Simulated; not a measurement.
# S4Nb2Na2, r2SCAN: a self-consistent calculation at fixed positions

Program: an electronic-structure code (development build), plane waves with its own PAW datasets. The cell matches entry 1538424 of the Crystallography Open Database, at 0.973 times its volume per atom.

## Input

Lengths are in Å, energies in eV and positions fractional. Keys for the starting density, mixing and convergence are left out.

```yaml
crystal:
  lattice:
    - [1.667818, 2.888743, 0.0]
    - [-1.667818, 2.888743, 0.0]
    - [0.0, 0.0, 14.389015]
  atoms:
    - { symbol: S, position: [0.3333, 0.3334, 0.142] }
    - { symbol: S, position: [0.6666, 0.6667, 0.642] }
    - { symbol: S, position: [0.3333, 0.3334, 0.358] }
    - { symbol: S, position: [0.6667, 0.6667, 0.858] }
    - { symbol: Nb, position: [0.0, 0.0, 0.25] }
    - { symbol: Nb, position: [0.0, 0.0, 0.75] }
    - { symbol: Na, position: [0.0, 0.0, 0.0] }
    - { symbol: Na, position: [0.0, 0.0, 0.5] }
kpoints:
  mp_grid: { grid: [6, 6, 2], shift: [0.0, 0.0, 0.0] }
magnetization:
  spin_polarized: false
scf:
  occupations: { method: fermi_dirac, width: 0.0456 }
  lower_state_search: "off"
hamiltonian:
  pseudopotentials: { kind: paw }
  xc: r2scan
basis:
  ecutwfc: 500
```

## Result

- Free energy: -15739.0765 eV per cell, -1967.3846 eV per atom (its zero depends on the PAW datasets)
- Energy extrapolated to zero smearing: -15739.0765 eV per cell
- Valence electrons: 68
- k-points at the start of the run: 26
- Spin: not polarised

Electrons near each atom are the smooth valence density's integral over a sphere (radii in Å: S 1.32, Nb 1.40, Na 1.40). The spheres may overlap, only waves up to 11 Å⁻¹ are summed, and the values aren't ionic charges.

| Atom | Electrons |
|---|---|
| S 1 | 5.59 |
| S 2 | 5.59 |
| S 3 | 5.59 |
| S 4 | 5.59 |
| Nb 5 | 11.51 |
| Nb 6 | 11.51 |
| Na 7 | 8.36 |
| Na 8 | 8.36 |

Long-wave Fourier components of the smooth valence density, as its integral over the cell times exp(-iG·r), in electrons:

| h k l | d, Å | Re | Im |
|---|---|---|---|
| 0 0 2 | 7.194 | -10.6 | 0.00 |
| 0 0 4 | 3.597 | 17.7 | 0.00 |
| 0 1 0 | 2.889 | 21.1 | 0.00 |
| 1 0 0 | 2.889 | 21.1 | 0.00 |
| 1 1 0 | 2.889 | 21.1 | 0.00 |
| 0 1 1 | 2.832 | -6.41 | 0.00 |
| 0 1 -1 | 2.832 | 6.41 | 0.00 |
| 1 0 1 | 2.832 | -6.41 | 0.00 |
| 1 0 -1 | 2.832 | 6.41 | 0.00 |
| 1 1 1 | 2.832 | 6.41 | 0.00 |
| 1 1 -1 | 2.832 | -6.41 | 0.00 |
| 0 1 2 | 2.681 | 1.82 | 0.00 |
| 0 1 -2 | 2.681 | 1.82 | 0.00 |
| 1 0 2 | 2.681 | 1.82 | 0.00 |

This state isn't known to be the ground state.
